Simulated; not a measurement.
# Hg2W2O8, PBE: a self-consistent calculation at fixed positions

Program: an electronic-structure code (development build), plane waves with its own PAW datasets. The cell is disordered. It was generated, and needn't be a real material.

## Input

Lengths are in Å, energies in eV and positions fractional. Keys for the starting density, mixing and convergence are left out.

```yaml
crystal:
  lattice:
    - [5.968607, -0.201916, -0.242717]
    - [1.01889, 5.896822, -0.593008]
    - [-0.803141, -0.70653, 5.34605]
  atoms:
    - { symbol: Hg, position: [0.547319, 0.945607, 0.253841] }
    - { symbol: Hg, position: [0.968413, 0.219129, 0.400112] }
    - { symbol: W, position: [0.822556, 0.962671, 0.814471] }
    - { symbol: W, position: [0.174498, 0.388668, 0.987641] }
    - { symbol: O, position: [0.558007, 0.368227, 0.333115] }
    - { symbol: O, position: [0.436475, 0.638604, 0.586328] }
    - { symbol: O, position: [0.755222, 0.512447, 0.700639] }
    - { symbol: O, position: [0.222763, 0.9268, 0.597469] }
    - { symbol: O, position: [0.104551, 0.617511, 0.579274] }
    - { symbol: O, position: [0.803964, 0.60742, 0.346696] }
    - { symbol: O, position: [0.463531, 0.238691, 0.64249] }
    - { symbol: O, position: [0.152923, 0.841738, 0.201778] }
kpoints:
  mp_grid: { grid: [3, 3, 4], shift: [0.0, 0.5, 0.5] }
magnetization:
  spin_polarized: false
scf:
  occupations: { method: fermi_dirac }
  lower_state_search: "off"
hamiltonian:
  pseudopotentials: { kind: paw }
  xc: pbe
basis:
  ecutwfc: 420
```

## Result

- Free energy: -52897.3958 eV per cell, -4408.1163 eV per atom (its zero depends on the PAW datasets)
- Energy extrapolated to zero smearing: -52897.1680 eV per cell
- Valence electrons: 116
- k-points at the start of the run: 18
- Spin: not polarised

Electrons near each atom are the smooth valence density's integral over a sphere (radii in Å: Hg 1.40, W 1.40, O 0.95). The spheres may overlap, only waves up to 11 Å⁻¹ are summed, and the values aren't ionic charges.

| Atom | Electrons |
|---|---|
| Hg 1 | 18.39 |
| Hg 2 | 18.44 |
| W 3 | 11.54 |
| W 4 | 11.51 |
| O 5 | 5.27 |
| O 6 | 5.17 |
| O 7 | 5.26 |
| O 8 | 5.23 |
| O 9 | 5.23 |
| O 10 | 5.26 |
| O 11 | 5.27 |
| O 12 | 5.32 |

Long-wave Fourier components of the smooth valence density, as its integral over the cell times exp(-iG·r), in electrons:

| h k l | d, Å | Re | Im |
|---|---|---|---|
| 1 0 0 | 5.847 | 5.50 | 4.62 |
| 0 1 0 | 5.796 | 9.23 | -6.59 |
| 0 0 1 | 5.218 | -21.8 | -12.4 |
| 0 1 -1 | 4.413 | 5.22 | 13.5 |
| 1 1 0 | 4.338 | -6.41 | -3.82 |
| 1 0 -1 | 4.230 | -2.79 | -11.1 |
| 1 1 -1 | 3.934 | 0.67 | 8.47 |
| 1 -1 0 | 3.926 | -6.38 | 15.3 |
| 1 0 1 | 3.626 | 1.47 | 1.35 |
| 0 1 1 | 3.499 | -0.36 | -6.58 |
| 1 -1 1 | 3.218 | 11.7 | 19.3 |
| 1 -1 -1 | 3.062 | -1.58 | -5.90 |
| 1 1 1 | 2.947 | -23.2 | 21.8 |
| 2 0 0 | 2.924 | 11.1 | -6.75 |

This state isn't known to be the ground state.
